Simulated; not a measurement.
# Br2Er2O2, a composed functional: a self-consistent calculation at fixed positions

Program: an electronic-structure code (development build), plane waves with its own PAW datasets. The cell is a known structure type with other elements put in, at an estimated volume. It was generated, and needn't be a real material.

## Input

Lengths are in Å, energies in eV and positions fractional. Keys for the starting density, mixing and convergence are left out.

```yaml
crystal:
  lattice:
    - [3.8605027, 0.0, 0.0]
    - [0.0, 3.8605027, 0.0]
    - [0.0, 0.0, 8.47541981]
  atoms:
    - { symbol: Br, position: [0.0, 0.5, 0.67] }
    - { symbol: Br, position: [0.5, 0.0, 0.33] }
    - { symbol: Er, position: [0.0, 0.5, 0.133] }
    - { symbol: Er, position: [0.5, 0.0, 0.867] }
    - { symbol: O, position: [0.0, 0.0, 0.0] }
    - { symbol: O, position: [0.5, 0.5, 0.0] }
kpoints:
  mp_grid: { grid: [5, 5, 2], shift: [0.5, 0.5, 0.5] }
magnetization:
  spin_polarized: false
scf:
  occupations: { method: fermi_dirac, width: 0.1329 }
  lower_state_search: standard
hamiltonian:
  pseudopotentials: { kind: paw }
  xc: { exchange: r2scan, correlation: pbe }
basis:
  ecutwfc: 500
```

## Result

- Free energy: -30923.8584 eV per cell, -5153.9764 eV per atom (its zero depends on the PAW datasets)
- Energy extrapolated to zero smearing: -30923.3484 eV per cell
- Valence electrons: 70
- k-points at the start of the run: 25 (the crystal's symmetry wasn't imposed)
- Spin: not polarised

Electrons near each atom are the smooth valence density's integral over a sphere (radii in Å: Br 1.40, Er 1.40, O 0.95). The spheres may overlap, only waves up to 11 Å⁻¹ are summed, and the values aren't ionic charges.

| Atom | Electrons |
|---|---|
| Br 1 | 6.13 |
| Br 2 | 6.13 |
| Er 3 | 19.94 |
| Er 4 | 19.94 |
| O 5 | 5.79 |
| O 6 | 5.79 |

Long-wave Fourier components of the smooth valence density, as its integral over the cell times exp(-iG·r), in electrons:

| h k l | d, Å | Re | Im |
|---|---|---|---|
| 0 0 1 | 8.475 | 33.1 | 0.00 |
| 0 0 2 | 4.238 | 2.47 | 0.00 |
| 0 1 1 | 3.513 | 0.00 | 16.8 |
| 0 1 -1 | 3.513 | 0.00 | -16.8 |
| 1 0 1 | 3.513 | 0.00 | -16.8 |
| 1 0 -1 | 3.513 | 0.00 | 16.8 |
| 0 1 2 | 2.854 | 0.00 | 32.2 |
| 0 1 -2 | 2.854 | 0.00 | -32.2 |
| 1 0 2 | 2.854 | 0.00 | -32.2 |
| 1 0 -2 | 2.854 | 0.00 | 32.2 |
| 0 0 3 | 2.825 | -8.62 | 0.00 |
| 1 1 0 | 2.730 | -23.1 | 0.00 |
| 1 -1 0 | 2.730 | -23.1 | 0.00 |
| 1 1 1 | 2.598 | -7.27 | 0.00 |

This state isn't known to be the ground state.
